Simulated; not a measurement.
# Hg2Ag2Ti2O8, a composed functional: a self-consistent calculation at fixed positions

Program: an electronic-structure code (development build), plane waves with its own PAW datasets. The cell is a known structure type with other elements put in, at an estimated volume. It was generated, and needn't be a real material.

## Input

Lengths are in Å, energies in eV and positions fractional. Keys for the starting density, mixing and convergence are left out.

```yaml
crystal:
  lattice:
    - [0.0, 5.56739798, 0.0]
    - [4.96535394, -2.78369949, 0.0]
    - [0.56569036, 0.0, -7.09131524]
  atoms:
    - { symbol: Hg, position: [0.0005, 0.0, 0.5] }
    - { symbol: Hg, position: [0.9999, 0.0, 0.0] }
    - { symbol: Ag, position: [0.63863, 0.27806, 0.24478] }
    - { symbol: Ag, position: [0.36057, 0.72194, 0.75522] }
    - { symbol: Ti, position: [0.68256, 0.37192, 0.7516] }
    - { symbol: Ti, position: [0.31064, 0.62808, 0.2484] }
    - { symbol: O, position: [0.341, 0.282, 0.7685] }
    - { symbol: O, position: [0.059, 0.718, 0.2315] }
    - { symbol: O, position: [0.9223, 0.735, 0.738] }
    - { symbol: O, position: [0.1873, 0.265, 0.262] }
    - { symbol: O, position: [0.4965, 0.751, 0.4481] }
    - { symbol: O, position: [0.7455, 0.249, 0.5519] }
    - { symbol: O, position: [0.7728, 0.2396, 0.949] }
    - { symbol: O, position: [0.5332, 0.7604, 0.051] }
kpoints:
  mp_grid: { grid: [4, 4, 3], shift: [0.0, 0.5, 0.0] }
magnetization:
  spin_polarized: false
scf:
  occupations: { method: fermi_dirac }
  lower_state_search: "off"
hamiltonian:
  pseudopotentials: { kind: paw }
  xc:
    exchange: { pbe: { weight: 1.0, kappa: 1.253, mu: 0.1928 } }
    correlation: pbe
basis:
  ecutwfc: 420
```

## Result

- Free energy: -52219.3473 eV per cell, -3729.9534 eV per atom (its zero depends on the PAW datasets)
- Energy extrapolated to zero smearing: -52219.1918 eV per cell
- Valence electrons: 150
- k-points at the start of the run: 16
- Spin: not polarised

Electrons near each atom are the smooth valence density's integral over a sphere (radii in Å: Hg 1.40, Ag 1.40, Ti 1.40, O 0.95). The spheres may overlap, only waves up to 11 Å⁻¹ are summed, and the values aren't ionic charges.

| Atom | Electrons |
|---|---|
| Hg 1 | 18.57 |
| Hg 2 | 18.44 |
| Ag 3 | 17.81 |
| Ag 4 | 17.81 |
| Ti 5 | 13.35 |
| Ti 6 | 13.35 |
| O 7 | 5.68 |
| O 8 | 5.68 |
| O 9 | 5.68 |
| O 10 | 5.68 |
| O 11 | 5.65 |
| O 12 | 5.65 |
| O 13 | 5.67 |
| O 14 | 5.67 |

Long-wave Fourier components of the smooth valence density, as its integral over the cell times exp(-iG·r), in electrons:

| h k l | d, Å | Re | Im |
|---|---|---|---|
| 0 0 1 | 7.091 | 1.81 | 0.00 |
| 0 1 0 | 4.950 | 11.6 | 0.00 |
| 1 -1 0 | 4.853 | 3.59 | 2.55 |
| 1 0 0 | 4.853 | 3.59 | 2.55 |
| 0 1 1 | 4.219 | -10.3 | 0.00 |
| 1 0 1 | 4.080 | -0.92 | -1.25 |
| 1 -1 -1 | 4.080 | -0.92 | -1.25 |
| 1 -1 1 | 3.934 | 0.90 | 2.40 |
| 1 0 -1 | 3.934 | 0.90 | 2.40 |
| 0 1 -1 | 3.915 | 10.2 | 0.00 |
| 0 0 2 | 3.546 | -19.6 | 0.00 |
| 0 1 2 | 2.998 | 44.3 | 0.00 |
| 1 0 2 | 2.918 | 35.1 | 13.4 |
| 1 -1 -2 | 2.918 | 35.1 | 13.4 |

This state isn't known to be the ground state.
